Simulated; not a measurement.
# LaO3Al, a composed functional: a self-consistent calculation at fixed positions

Program: an electronic-structure code (development build), plane waves with its own PAW datasets. The cell is a crystal's, with a point defect. It was generated, and needn't be a real material.

## Input

Lengths are in Å, energies in eV and positions fractional. Keys for the starting density, mixing and convergence are left out.

```yaml
crystal:
  lattice:
    - [3.650012, -0.012639, -0.015601]
    - [-0.012639, 3.737547, -0.027375]
    - [-0.015601, -0.027375, 3.655375]
  atoms:
    - { symbol: La, position: [0.991175, 0.009822, 0.007146] }
    - { symbol: O, position: [0.509701, 0.50109, 0.507628] }
    - { symbol: Al, position: [0.493793, 0.500528, 0.997437] }
    - { symbol: O, position: [0.996981, 0.494716, 0.501215] }
    - { symbol: O, position: [0.504912, 0.001547, 0.488023] }
kpoints:
  mp_grid: { grid: [5, 5, 5], shift: [0.0, 0.5, 0.0] }
magnetization:
  spin_polarized: false
scf:
  occupations: { method: fermi_dirac, width: 0.0911 }
  lower_state_search: "off"
hamiltonian:
  pseudopotentials: { kind: paw }
  xc: { exchange: r2scan, correlation: pbe }
basis:
  ecutwfc: 500
```

## Result

- Free energy: -8502.7654 eV per cell, -1700.5531 eV per atom (its zero depends on the PAW datasets)
- Energy extrapolated to zero smearing: -8502.7263 eV per cell
- Valence electrons: 32
- k-points at the start of the run: 63
- Spin: not polarised

Electrons near each atom are the smooth valence density's integral over a sphere (radii in Å: La 1.40, O 0.95, Al 1.40). The spheres may overlap, only waves up to 11 Å⁻¹ are summed, and the values aren't ionic charges.

| Atom | Electrons |
|---|---|
| La 1 | 8.69 |
| O 2 | 5.77 |
| Al 3 | 3.46 |
| O 4 | 5.65 |
| O 5 | 5.64 |

Long-wave Fourier components of the smooth valence density, as its integral over the cell times exp(-iG·r), in electrons:

| h k l | d, Å | Re | Im |
|---|---|---|---|
| 0 1 0 | 3.737 | -0.29 | -0.52 |
| 0 0 1 | 3.655 | -8.23 | -0.33 |
| 1 0 0 | 3.650 | -0.35 | 0.78 |
| 0 1 -1 | 2.633 | 6.81 | 0.63 |
| 1 -1 0 | 2.620 | -0.83 | 0.32 |
| 1 1 0 | 2.602 | -0.85 | -0.31 |
| 1 0 -1 | 2.594 | 6.64 | -0.28 |
| 0 1 1 | 2.594 | 6.65 | -0.71 |
| 1 0 1 | 2.572 | 6.57 | -0.27 |
| 1 1 -1 | 2.136 | 4.94 | -0.08 |
| 1 -1 1 | 2.134 | 4.97 | 0.56 |
| 1 -1 -1 | 2.125 | 4.88 | -0.07 |
| 1 1 1 | 2.103 | 4.80 | 0.55 |
| 0 2 0 | 1.869 | 8.94 | -0.02 |

This state isn't known to be the ground state.
